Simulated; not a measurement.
# CdCl2O2, PBE: a self-consistent calculation at fixed positions

Program: an electronic-structure code (development build), plane waves with its own PAW datasets. The system is an isolated atom, molecule or cluster in a periodic box.

## Input

Lengths are in Å, energies in eV and positions fractional. Keys for the starting density, mixing and convergence are left out.

```yaml
crystal:
  lattice:
    - [11.641036, 0.0, 0.0]
    - [0.0, 11.325249, 0.0]
    - [0.0, 0.0, 12.005778]
  atoms:
    - { symbol: Cd, position: [0.521660422, 0.515474379, 0.476542316] }
    - { symbol: Cl, position: [0.355693058, 0.538900836, 0.344886907] }
    - { symbol: Cl, position: [0.482925239, 0.634389017, 0.655113093] }
    - { symbol: O, position: [0.644306942, 0.56861791, 0.416769519] }
    - { symbol: O, position: [0.535816291, 0.365610983, 0.512371791] }
kpoints:
  mp_grid: { grid: [1, 1, 1], shift: [0.0, 0.0, 0.0] }
magnetization:
  spin_polarized: false
scf:
  occupations: { method: fermi_dirac, width: 0.0323 }
  lower_state_search: "off"
hamiltonian:
  pseudopotentials: { kind: paw }
  xc: pbe
basis:
  ecutwfc: 420
```

## Result

- Free energy: -11537.1163 eV per cell, -2307.4233 eV per atom (its zero depends on the PAW datasets)
- Energy extrapolated to zero smearing: -11537.0834 eV per cell
- Valence electrons: 46
- k-points at the start of the run: 1
- Spin: not polarised

Electrons near each atom are the smooth valence density's integral over a sphere (radii in Å: Cd 1.40, Cl 1.28, O 0.95). The spheres may overlap, only waves up to 11 Å⁻¹ are summed, and the values aren't ionic charges.

| Atom | Electrons |
|---|---|
| Cd 1 | 19.79 |
| Cl 2 | 6.01 |
| Cl 3 | 5.99 |
| O 4 | 5.51 |
| O 5 | 5.45 |

Long-wave Fourier components of the smooth valence density, as its integral over the cell times exp(-iG·r), in electrons:

| h k l | d, Å | Re | Im |
|---|---|---|---|
| 0 0 1 | 12.006 | -37.6 | -5.31 |
| 1 0 0 | 11.641 | -39.2 | 2.59 |
| 0 1 0 | 11.325 | -39.2 | 6.52 |
| 1 0 1 | 8.357 | 31.6 | -2.47 |
| 1 0 -1 | 8.357 | 33.8 | -6.55 |
| 0 1 1 | 8.238 | 31.6 | 3.52 |
| 0 1 -1 | 8.238 | 33.3 | -9.76 |
| 1 1 0 | 8.117 | 33.8 | -6.89 |
| 1 -1 0 | 8.117 | 32.7 | 2.54 |
| 1 1 1 | 6.725 | -25.3 | 2.69 |
| 1 1 -1 | 6.725 | -31.1 | 8.87 |
| 1 -1 1 | 6.725 | -28.7 | -2.09 |
| 1 -1 -1 | 6.725 | -27.6 | 6.05 |
| 0 0 2 | 6.003 | 20.7 | 9.02 |

This state isn't known to be the ground state.
